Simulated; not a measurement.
# O4S2Yb4, PBE +U: a self-consistent calculation at fixed positions

Program: an electronic-structure code (development build), plane waves with its own PAW datasets. The cell is a known structure type with other elements put in, at an estimated volume. It was generated, and needn't be a real material.

## Input

Lengths are in Å, energies in eV and positions fractional. Keys for the starting density, mixing and convergence are left out.

```yaml
crystal:
  lattice:
    - [3.73512983, 0.0, 6.4271487]
    - [-1.86756442, 3.23472043, 0.0]
    - [3.73512983, 0.0, -6.4271487]
  atoms:
    - { symbol: O, position: [0.48665, 0.6667, 0.84665] }
    - { symbol: O, position: [0.98665, 0.6667, 0.34665] }
    - { symbol: O, position: [0.01335, 0.3333, 0.65335] }
    - { symbol: O, position: [0.51335, 0.3333, 0.15335] }
    - { symbol: S, position: [0.0, 0.0, 0.0] }
    - { symbol: S, position: [0.5, 0.0, 0.5] }
    - { symbol: Yb, position: [0.31165, 0.6667, 0.02165] }
    - { symbol: Yb, position: [0.81165, 0.6667, 0.52165] }
    - { symbol: Yb, position: [0.18835, 0.3333, 0.47835] }
    - { symbol: Yb, position: [0.68835, 0.3333, 0.97835] }
kpoints:
  mp_grid: { grid: [3, 6, 3], shift: [0.5, 0.0, 0.5] }
magnetization:
  spin_polarized: true
scf:
  occupations: { method: fermi_dirac }
hamiltonian:
  pseudopotentials: { kind: paw }
  xc: pbe
  hubbard:
    projectors: all-electron-ortho-atomic
    sites: [{ species: Yb, l: f, u_eff: 4.49 }]
basis:
  ecutwfc: 420
```

## Result

- Free energy: -59267.9570 eV per cell, -5926.7957 eV per atom (its zero depends on the PAW datasets)
- Energy extrapolated to zero smearing: -59267.9139 eV per cell
- Valence electrons: 132
- k-points at the start of the run: 28
- Spin: collinear
- Total spin moment of the cell: about 3.9 μB

Electrons near each atom are the smooth valence density's integral over a sphere (radii in Å: O 0.95, S 1.32, Yb 1.40). The spheres may overlap, only waves up to 11 Å⁻¹ are summed, and the values aren't ionic charges. The spin moments are the program's own, from other spheres that don't overlap.

| Atom | Electrons | Spin moment, μB |
|---|---|---|
| O 1 | 5.77 | 0.02 |
| O 2 | 5.77 | 0.02 |
| O 3 | 5.77 | 0.02 |
| O 4 | 5.77 | 0.02 |
| S 5 | 5.44 | 0.04 |
| S 6 | 5.44 | 0.04 |
| Yb 7 | 22.13 | 0.91 |
| Yb 8 | 22.13 | 0.91 |
| Yb 9 | 22.13 | 0.91 |
| Yb 10 | 22.13 | 0.91 |

Long-wave Fourier components of the smooth valence density, as its integral over the cell times exp(-iG·r), in electrons:

| h k l | d, Å | Re | Im |
|---|---|---|---|
| 1 0 -1 | 6.427 | -25.6 | 0.00 |
| 0 1 0 | 3.235 | -37.6 | 0.00 |
| 1 0 1 | 3.235 | -37.6 | 0.00 |
| 1 -1 1 | 3.235 | -37.6 | 0.00 |
| 2 0 -2 | 3.214 | -56.9 | 0.00 |
| 1 1 -1 | 2.889 | 60.3 | 0.00 |
| 1 -1 -1 | 2.889 | -22.8 | 0.00 |
| 0 0 2 | 2.889 | 60.3 | 0.00 |
| 2 0 0 | 2.889 | -22.8 | 0.00 |
| 0 1 -2 | 2.889 | -22.7 | 0.00 |
| 2 -1 0 | 2.889 | 60.3 | 0.00 |
| 2 1 -2 | 2.280 | 17.3 | 0.00 |
| 2 -1 -2 | 2.280 | 37.5 | 0.00 |
| 1 0 -3 | 2.280 | 17.3 | 0.00 |

This state isn't known to be the ground state.
